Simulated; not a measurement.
# Ni12Nb4, PBE: a self-consistent calculation at fixed positions

Program: an electronic-structure code (development build), plane waves with its own PAW datasets. The cell is a crystal's, with a point defect. It was generated, and needn't be a real material.

## Input

Lengths are in Å, energies in eV and positions fractional. Keys for the starting density, mixing and convergence are left out.

```yaml
crystal:
  lattice:
    - [5.16469, 0.018666, 0.015926]
    - [0.031085, 8.574145, 0.005822]
    - [0.014211, 0.003119, 4.578719]
  atoms:
    - { symbol: Ni, position: [0.239361, 0.006352, 0.818715] }
    - { symbol: Ni, position: [0.254794, 0.493933, 0.845352] }
    - { symbol: Ni, position: [0.755082, 0.997279, 0.865165] }
    - { symbol: Ni, position: [0.737012, 0.505944, 0.840516] }
    - { symbol: Ni, position: [0.733606, 0.248381, 0.181902] }
    - { symbol: Ni, position: [0.759593, 0.74291, 0.191656] }
    - { symbol: Ni, position: [0.254104, 0.260226, 0.158684] }
    - { symbol: Ni, position: [0.245473, 0.739516, 0.136204] }
    - { symbol: Nb, position: [0.983833, 0.00388, 0.307172] }
    - { symbol: Ni, position: [0.987036, 0.506991, 0.308533] }
    - { symbol: Nb, position: [0.520624, 0.255896, 0.644698] }
    - { symbol: Nb, position: [0.490587, 0.76018, 0.646334] }
    - { symbol: Ni, position: [0.014919, 0.260983, 0.663969] }
    - { symbol: Ni, position: [0.99115, 0.743306, 0.669943] }
    - { symbol: Ni, position: [0.518373, 0.002947, 0.291279] }
    - { symbol: Nb, position: [0.491005, 0.500172, 0.350898] }
kpoints:
  mp_grid: { grid: [4, 2, 4], shift: [0.5, 0.0, 0.5] }
magnetization:
  spin_polarized: false
scf:
  occupations: { method: fermi_dirac }
  lower_state_search: "off"
hamiltonian:
  pseudopotentials: { kind: paw }
  xc: pbe
basis:
  ecutwfc: 420
```

## Result

- Free energy: -88287.5252 eV per cell, -5517.9703 eV per atom (its zero depends on the PAW datasets)
- Energy extrapolated to zero smearing: -88287.2963 eV per cell
- Valence electrons: 268
- k-points at the start of the run: 16
- Spin: not polarised

Electrons near each atom are the smooth valence density's integral over a sphere (radii in Å: Ni 1.38, Nb 1.40). The spheres may overlap, only waves up to 11 Å⁻¹ are summed, and the values aren't ionic charges.

| Atom | Electrons |
|---|---|
| Ni 1 | 17.83 |
| Ni 2 | 17.97 |
| Ni 3 | 17.99 |
| Ni 4 | 17.91 |
| Ni 5 | 18.06 |
| Ni 6 | 18.02 |
| Ni 7 | 17.91 |
| Ni 8 | 17.86 |
| Nb 9 | 11.50 |
| Ni 10 | 17.79 |
| Nb 11 | 11.70 |
| Nb 12 | 11.58 |
| Ni 13 | 17.76 |
| Ni 14 | 17.79 |
| Ni 15 | 17.96 |
| Nb 16 | 11.87 |

Long-wave Fourier components of the smooth valence density, as the integral over the cell of the density times exp(-iG·r), in electrons:

| h k l | d, Å | Re | Im |
|---|---|---|---|
| 0 1 0 | 8.574 | -4.45 | -0.26 |
| 1 0 0 | 5.165 | 11.2 | 3.63 |
| 0 0 1 | 4.579 | 19.4 | -5.91 |
| 1 1 0 | 4.438 | -13.8 | 7.71 |
| 1 -1 0 | 4.410 | -8.47 | -0.52 |
| 0 2 0 | 4.287 | 0.42 | -2.14 |
| 0 1 1 | 4.041 | 1.98 | 0.22 |
| 0 1 -1 | 4.037 | 3.52 | 2.24 |
| 1 0 1 | 3.437 | 3.83 | 8.68 |
| 1 0 -1 | 3.416 | -13.6 | -16.6 |
| 1 2 0 | 3.310 | -10.6 | 1.11 |
| 1 -2 0 | 3.287 | -15.5 | 5.06 |
| 1 1 1 | 3.196 | 13.9 | 20.0 |
| 1 -1 1 | 3.184 | 4.36 | 18.5 |

This state isn't known to be the ground state. Spin polarisation was switched off, and a magnetic state may lie much lower.
